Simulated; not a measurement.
# Pb2V2O6, PBE +U: a self-consistent calculation at fixed positions

Program: an electronic-structure code (development build), plane waves with its own PAW datasets. The cell matches entry 4004041 of the Crystallography Open Database, at 1.024 times its volume per atom.

## Input

Lengths are in Å, energies in eV and positions fractional. Keys for the starting density, mixing and convergence are left out.

```yaml
crystal:
  lattice:
    - [3.83342211, 0.0, 4.68672942]
    - [0.0, 3.83342211, 0.0]
    - [3.83342211, 0.0, -4.68672942]
  symmetry: { detect: false, time_reversal: true }
  atoms:
    - { symbol: Pb, position: [0.0, 0.0, 0.0] }
    - { symbol: Pb, position: [0.5, 0.0, 0.5] }
    - { symbol: V, position: [0.03385, 0.5, 0.46615], spin: 2.0 }
    - { symbol: V, position: [0.53385, 0.5, 0.96615], spin: 2.0 }
    - { symbol: O, position: [0.35435, 0.5, 0.14565] }
    - { symbol: O, position: [0.85435, 0.5, 0.64565] }
    - { symbol: O, position: [0.09595, 0.0, 0.40405] }
    - { symbol: O, position: [0.59595, 0.0, 0.90405] }
    - { symbol: O, position: [0.34595, 0.5, 0.65405] }
    - { symbol: O, position: [0.84595, 0.5, 0.15405] }
kpoints:
  mp_grid: { grid: [3, 5, 3], shift: [0.5, 0.5, 0.5] }
magnetization:
  spin_polarized: true
scf:
  occupations: { method: fermi_dirac }
  lower_state_search: standard
hamiltonian:
  pseudopotentials: { kind: paw }
  xc: pbe
  hubbard:
    projectors: all-electron-ortho-atomic
    sites: [{ species: V, l: d, u_eff: 1.29 }]
basis:
  ecutwfc: 420
```

## Result

- Free energy: -33043.9245 eV per cell, -3304.3925 eV per atom (its zero depends on the PAW datasets)
- Energy extrapolated to zero smearing: -33043.9211 eV per cell
- Valence electrons: 90
- k-points at the start of the run: 23
- Spin: collinear
- Total spin moment of the cell: about 0.0 μB

Electrons near each atom are the smooth valence density's integral over a sphere (radii in Å: Pb 1.40, V 1.40, O 0.95). The spheres may overlap, only waves up to 11 Å⁻¹ are summed, and the values aren't ionic charges. The spin moments are the program's own, from other spheres that don't overlap.

| Atom | Electrons | Spin moment, μB |
|---|---|---|
| Pb 1 | 11.91 | 0.00 |
| Pb 2 | 11.91 | 0.00 |
| V 3 | 13.25 | -0.70 |
| V 4 | 13.25 | 0.70 |
| O 5 | 5.67 | -0.07 |
| O 6 | 5.67 | 0.07 |
| O 7 | 5.69 | 0.00 |
| O 8 | 5.69 | 0.00 |
| O 9 | 5.69 | 0.00 |
| O 10 | 5.69 | 0.00 |

Long-wave Fourier components of the smooth valence density, as its integral over the cell times exp(-iG·r), in electrons:

| h k l | d, Å | Re | Im |
|---|---|---|---|
| 1 0 -1 | 4.687 | -3.20 | 18.2 |
| 0 1 0 | 3.833 | -10.5 | 0.00 |
| 1 0 1 | 3.833 | -10.5 | 0.00 |
| 0 0 2 | 2.967 | 27.4 | -1.85 |
| 1 1 -1 | 2.967 | 27.4 | 1.85 |
| 1 -1 -1 | 2.967 | 27.4 | 1.85 |
| 2 0 0 | 2.967 | 27.4 | 1.85 |
| 1 1 1 | 2.711 | 20.1 | 0.00 |
| 1 -1 1 | 2.711 | 20.1 | 0.00 |
| 0 1 2 | 2.346 | 5.92 | 15.4 |
| 0 1 -2 | 2.346 | 5.92 | -15.4 |
| 2 1 0 | 2.346 | 5.92 | -15.4 |
| 2 -1 0 | 2.346 | 5.92 | -15.4 |
| 2 0 -2 | 2.343 | 2.68 | -23.8 |

This state isn't known to be the ground state.
